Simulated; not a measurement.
# BaB2O5Cu, LDA +U: a self-consistent calculation at fixed positions

Program: an electronic-structure code (development build), plane waves with its own PAW datasets. The cell is a slab in vacuum. It was generated, and needn't be a real material.

## Input

Lengths are in Å, energies in eV and positions fractional. Keys for the starting density, mixing and convergence are left out.

```yaml
crystal:
  lattice:
    - [4.029902, 0.0, 0.0]
    - [-0.34385, 5.675406, 0.0]
    - [0.0, 0.0, 16.942917]
  atoms:
    - { symbol: Ba, position: [0.032487, 0.135175, 0.117394] }
    - { symbol: B, position: [0.726588, 0.436062, 0.271846] }
    - { symbol: B, position: [0.43945, 0.664879, 0.160922] }
    - { symbol: O, position: [0.578982, 0.469379, 0.192148] }
    - { symbol: O, position: [0.866019, 0.222497, 0.289744] }
    - { symbol: O, position: [0.26909, 0.6153, 0.087993] }
    - { symbol: O, position: [0.502531, 0.251423, 0.011841] }
    - { symbol: O, position: [0.536008, 0.895292, 0.197329] }
    - { symbol: Cu, position: [0.601129, 0.907463, 0.303383] }
kpoints:
  mp_grid: { grid: [5, 3, 1], shift: [0.5, 0.0, 0.0] }
magnetization:
  spin_polarized: true
  magnetic_field: -195.71
scf:
  occupations: { method: fermi_dirac }
hamiltonian:
  pseudopotentials: { kind: paw }
  xc: lda
  hubbard:
    projectors: all-electron-ortho-atomic
    sites:
      - { species: Cu, l: d, u_eff: 4.46 }
      - { species: O, l: p, u_eff: 1.44 }
basis:
  ecutwfc: 420
```

## Result

- Free energy: -15404.4431 eV per cell, -1711.6048 eV per atom (its zero depends on the PAW datasets)
- Energy extrapolated to zero smearing: -15404.3742 eV per cell
- Valence electrons: 65
- k-points at the start of the run: 8
- Spin: collinear
- Total spin moment of the cell: about -1.9 μB

Electrons near each atom are the smooth valence density's integral over a sphere (radii in Å: Ba 1.40, B 1.15, O 0.95, Cu 1.40). The spheres may overlap, only waves up to 11 Å⁻¹ are summed, and the values aren't ionic charges. The spin moments are the program's own, from other spheres that don't overlap.

| Atom | Electrons | Spin moment, μB |
|---|---|---|
| Ba 1 | 7.31 | -0.01 |
| B 2 | 3.59 | -0.03 |
| B 3 | 4.70 | 0.00 |
| O 4 | 5.90 | -0.02 |
| O 5 | 5.70 | -0.03 |
| O 6 | 5.65 | -0.08 |
| O 7 | 5.20 | -1.32 |
| O 8 | 5.77 | -0.03 |
| Cu 9 | 18.59 | -0.03 |

Long-wave Fourier components of the smooth valence density, as its integral over the cell times exp(-iG·r), in electrons:

| h k l | d, Å | Re | Im |
|---|---|---|---|
| 0 0 1 | 16.943 | 15.7 | -50.0 |
| 0 0 2 | 8.472 | -22.7 | -9.44 |
| 0 1 0 | 5.675 | 11.5 | 0.31 |
| 0 0 3 | 5.648 | 8.28 | 8.44 |
| 0 1 1 | 5.381 | -1.48 | -17.5 |
| 0 1 -1 | 5.381 | -10.9 | 5.63 |
| 0 1 2 | 4.715 | -12.9 | 1.54 |
| 0 1 -2 | 4.715 | -8.63 | -18.5 |
| 0 0 4 | 4.236 | 5.19 | -16.4 |
| 1 0 0 | 4.022 | -21.4 | 11.8 |
| 0 1 3 | 4.003 | 8.90 | 5.42 |
| 0 1 -3 | 4.003 | 13.7 | -10.0 |
| 1 0 1 | 3.914 | 11.2 | 8.12 |
| 1 0 -1 | 3.914 | -16.2 | -25.1 |

This state isn't known to be the ground state.
